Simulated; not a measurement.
# GaNb4Se8, a composed functional: a self-consistent calculation at fixed positions

Program: an electronic-structure code (development build), plane waves with its own PAW datasets. The cell is a known structure type with other elements put in, then strained and with its atoms displaced. It was generated, and needn't be a real material.

## Input

Lengths are in Å, energies in eV and positions fractional. Keys for the starting density, mixing and convergence are left out.

```yaml
crystal:
  lattice:
    - [0.002999, 5.164639, 5.14083]
    - [5.080877, 0.028717, 5.115111]
    - [5.097469, 5.155512, 0.012125]
  atoms:
    - { symbol: Ga, position: [0.9894, 0.009415, 0.989281] }
    - { symbol: Nb, position: [0.595955, 0.593603, 0.608169] }
    - { symbol: Nb, position: [0.203699, 0.612616, 0.591074] }
    - { symbol: Nb, position: [0.61511, 0.595955, 0.191108] }
    - { symbol: Nb, position: [0.609085, 0.212114, 0.587834] }
    - { symbol: Se, position: [0.368416, 0.363617, 0.366759] }
    - { symbol: Se, position: [0.899154, 0.373341, 0.366522] }
    - { symbol: Se, position: [0.335301, 0.359987, 0.90239] }
    - { symbol: Se, position: [0.398574, 0.874516, 0.35481] }
    - { symbol: Se, position: [0.873749, 0.830493, 0.85427] }
    - { symbol: Se, position: [0.39155, 0.883408, 0.834276] }
    - { symbol: Se, position: [0.827639, 0.858501, 0.435675] }
    - { symbol: Se, position: [0.855132, 0.399868, 0.884597] }
kpoints:
  mp_grid: { grid: [3, 3, 3], shift: [0.5, 0.5, 0.0] }
magnetization:
  spin_polarized: false
scf:
  occupations: { method: fermi_dirac, width: 0.0251 }
  lower_state_search: "off"
hamiltonian:
  pseudopotentials: { kind: paw }
  xc:
    exchange: { pbe: { weight: 1.0, kappa: 0.659, mu: 0.2742 } }
    correlation: pbesol
basis:
  ecutwfc: 420
```

## Result

- Free energy: -66171.8070 eV per cell, -5090.1390 eV per atom (its zero depends on the PAW datasets)
- Energy extrapolated to zero smearing: -66171.7966 eV per cell
- Valence electrons: 193
- k-points at the start of the run: 14
- Spin: not polarised

Electrons near each atom are the smooth valence density's integral over a sphere (radii in Å: Ga 1.40, Nb 1.40, Se 1.40). The spheres may overlap, only waves up to 11 Å⁻¹ are summed, and the values aren't ionic charges.

| Atom | Electrons |
|---|---|
| Ga 1 | 12.13 |
| Nb 2 | 11.77 |
| Nb 3 | 11.75 |
| Nb 4 | 11.83 |
| Nb 5 | 11.72 |
| Se 6 | 15.32 |
| Se 7 | 15.49 |
| Se 8 | 15.36 |
| Se 9 | 15.63 |
| Se 10 | 15.25 |
| Se 11 | 15.15 |
| Se 12 | 15.17 |
| Se 13 | 15.24 |

Long-wave Fourier components of the smooth valence density, as its integral over the cell times exp(-iG·r), in electrons:

| h k l | d, Å | Re | Im |
|---|---|---|---|
| 1 1 1 | 5.927 | -14.2 | -10.4 |
| 1 0 0 | 5.922 | -13.3 | 12.7 |
| 0 0 1 | 5.908 | -13.9 | 12.1 |
| 0 1 0 | 5.883 | -15.3 | 10.7 |
| 1 0 1 | 5.146 | 20.6 | 1.46 |
| 1 1 0 | 5.122 | 3.96 | -2.85 |
| 0 1 1 | 5.088 | 5.76 | -0.33 |
| 2 1 1 | 3.643 | 13.3 | 2.32 |
| 1 1 2 | 3.625 | 14.4 | 0.22 |
| 0 1 -1 | 3.617 | 14.7 | -8.81 |
| 1 0 -1 | 3.614 | 16.6 | -7.44 |
| 1 -1 0 | 3.611 | 12.6 | 1.25 |
| 1 2 1 | 3.605 | 16.8 | -3.47 |
| 2 1 2 | 3.107 | 18.1 | -9.62 |

This state isn't known to be the ground state.
